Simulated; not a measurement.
# Lu2Rh4, r2SCAN: a self-consistent calculation at fixed positions

Program: an electronic-structure code (development build), plane waves with its own PAW datasets. The cell is a slab in vacuum. It was generated, and needn't be a real material.

## Input

Lengths are in Å, energies in eV and positions fractional. Keys for the starting density, mixing and convergence are left out.

```yaml
crystal:
  lattice:
    - [5.354302, 0.0, 0.0]
    - [2.737152, 4.566238, 0.0]
    - [0.0, 0.0, 14.608563]
  atoms:
    - { symbol: Lu, position: [0.092762, 0.003075, 0.070416] }
    - { symbol: Lu, position: [0.345454, 0.399508, 0.139424] }
    - { symbol: Rh, position: [0.839402, 0.991666, 0.239286], spin: 1.0 }
    - { symbol: Rh, position: [0.83268, 0.456299, 0.234653], spin: 1.0 }
    - { symbol: Rh, position: [0.380927, 0.899382, 0.238495], spin: 1.0 }
    - { symbol: Rh, position: [0.692354, 0.77553, 0.127253], spin: 1.0 }
kpoints:
  mp_grid: { grid: [4, 4, 1], shift: [0.0, 0.0, 0.0] }
magnetization:
  spin_polarized: true
scf:
  occupations: { method: cold, width: 0.0113 }
hamiltonian:
  pseudopotentials: { kind: paw }
  xc: r2scan
basis:
  ecutwfc: 500
```

## Result

- Free energy: -55143.1473 eV per cell, -9190.5245 eV per atom (its zero depends on the PAW datasets)
- Energy extrapolated to zero smearing: -55143.1473 eV per cell
- Valence electrons: 118
- k-points at the start of the run: 10
- Spin: collinear
- Total spin moment of the cell: about 1.1 μB

Electrons near each atom are the smooth valence density's integral over a sphere (radii in Å: Lu 1.40, Rh 1.40). The spheres may overlap, only waves up to 11 Å⁻¹ are summed, and the values aren't ionic charges. The spin moments are the program's own, from other spheres that don't overlap.

| Atom | Electrons | Spin moment, μB |
|---|---|---|
| Lu 1 | 22.88 | 0.02 |
| Lu 2 | 22.92 | 0.02 |
| Rh 3 | 16.42 | 0.22 |
| Rh 4 | 16.72 | 0.14 |
| Rh 5 | 16.67 | 0.17 |
| Rh 6 | 17.06 | 0.13 |

Long-wave Fourier components of the smooth valence density, as the integral over the cell of the density times exp(-iG·r), in electrons:

| h k l | d, Å | Re | Im |
|---|---|---|---|
| 0 0 1 | 14.609 | 53.2 | -91.0 |
| 0 0 2 | 7.304 | -36.3 | -63.6 |
| 0 0 3 | 4.870 | -33.9 | 0.53 |
| 1 1 0 | 4.645 | 3.43 | -8.60 |
| 1 0 0 | 4.592 | 4.63 | -1.26 |
| 0 1 0 | 4.566 | 17.6 | 6.20 |
| 1 1 1 | 4.427 | -0.47 | 1.33 |
| 1 1 -1 | 4.427 | 11.1 | -2.72 |
| 1 0 1 | 4.381 | 10.2 | -9.75 |
| 1 0 -1 | 4.381 | -0.20 | -11.7 |
| 0 1 1 | 4.358 | 14.9 | -7.43 |
| 0 1 -1 | 4.358 | 4.63 | 10.7 |
| 1 1 2 | 3.920 | 15.0 | 3.79 |
| 1 1 -2 | 3.920 | 4.45 | 2.43 |

This state isn't known to be the ground state.
